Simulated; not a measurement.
# Ag4P8, PBE: a self-consistent calculation at fixed positions

Program: an electronic-structure code (development build), plane waves with its own PAW datasets. The cell is a slab in vacuum. It was generated, and needn't be a real material.

## Input

Lengths are in Å, energies in eV and positions fractional. Keys for the starting density, mixing and convergence are left out.

```yaml
crystal:
  lattice:
    - [5.067278, 0.0, 0.0]
    - [0.030776, -6.210039, 0.0]
    - [0.0, 0.0, 25.01373044]
  atoms:
    - { symbol: Ag, position: [0.456559, 0.060021, 0.53792859] }
    - { symbol: Ag, position: [0.980523, 0.941138, 0.4601921] }
    - { symbol: Ag, position: [0.561498, 0.696293, 0.59721942] }
    - { symbol: Ag, position: [0.994825, 0.309235, 0.39774908] }
    - { symbol: P, position: [0.774906, 0.081276, 0.62514755] }
    - { symbol: P, position: [0.285248, 0.942058, 0.37485245] }
    - { symbol: P, position: [0.236659, 0.68786, 0.51426128] }
    - { symbol: P, position: [0.733138, 0.312158, 0.48053792] }
    - { symbol: P, position: [0.12533, 0.244347, 0.59571534] }
    - { symbol: P, position: [0.601381, 0.744818, 0.40303263] }
    - { symbol: P, position: [0.930071, 0.521082, 0.54704404] }
    - { symbol: P, position: [0.451979, 0.481454, 0.44939001] }
kpoints:
  mp_grid: { grid: [4, 3, 1], shift: [0.5, 0.5, 0.0] }
magnetization:
  spin_polarized: false
scf:
  occupations: { method: fermi_dirac }
hamiltonian:
  pseudopotentials: { kind: paw }
  xc: pbe
basis:
  ecutwfc: 420
efield:
  axis: 3
  dipole_correction: true
```

## Result

- Free energy: -36402.7048 eV per cell, -3033.5587 eV per atom (its zero depends on the PAW datasets)
- Energy extrapolated to zero smearing: -36402.6072 eV per cell
- Valence electrons: 116
- k-points at the start of the run: 6
- Spin: not polarised

Electrons near each atom are the smooth valence density's integral over a sphere (radii in Å: Ag 1.40, P 1.39). The spheres may overlap, only waves up to 11 Å⁻¹ are summed, and the values aren't ionic charges.

| Atom | Electrons |
|---|---|
| Ag 1 | 18.11 |
| Ag 2 | 18.10 |
| Ag 3 | 17.98 |
| Ag 4 | 17.95 |
| P 5 | 4.30 |
| P 6 | 4.37 |
| P 7 | 4.87 |
| P 8 | 5.04 |
| P 9 | 4.51 |
| P 10 | 4.65 |
| P 11 | 4.85 |
| P 12 | 5.10 |

Long-wave Fourier components of the smooth valence density, as its integral over the cell times exp(-iG·r), in electrons:

| h k l | d, Å | Re | Im |
|---|---|---|---|
| 0 0 1 | 25.014 | -101 | -0.99 |
| 0 0 2 | 12.507 | 64.3 | 1.25 |
| 0 0 3 | 8.338 | -20.9 | -0.53 |
| 0 0 4 | 6.253 | -12.3 | -0.77 |
| 0 1 0 | 6.210 | 16.4 | -0.35 |
| 0 1 1 | 6.027 | -25.8 | 0.34 |
| 0 1 -1 | 6.027 | -6.11 | -0.41 |
| 0 1 2 | 5.562 | 30.8 | 0.38 |
| 0 1 -2 | 5.562 | -0.66 | 1.38 |
| 1 0 0 | 5.067 | 0.83 | 4.34 |
| 0 0 5 | 5.003 | 26.7 | 1.85 |
| 0 1 3 | 4.980 | -29.6 | -1.20 |
| 0 1 -3 | 4.980 | 0.13 | -1.73 |
| 1 0 1 | 4.966 | -4.40 | -23.1 |

This state isn't known to be the ground state.
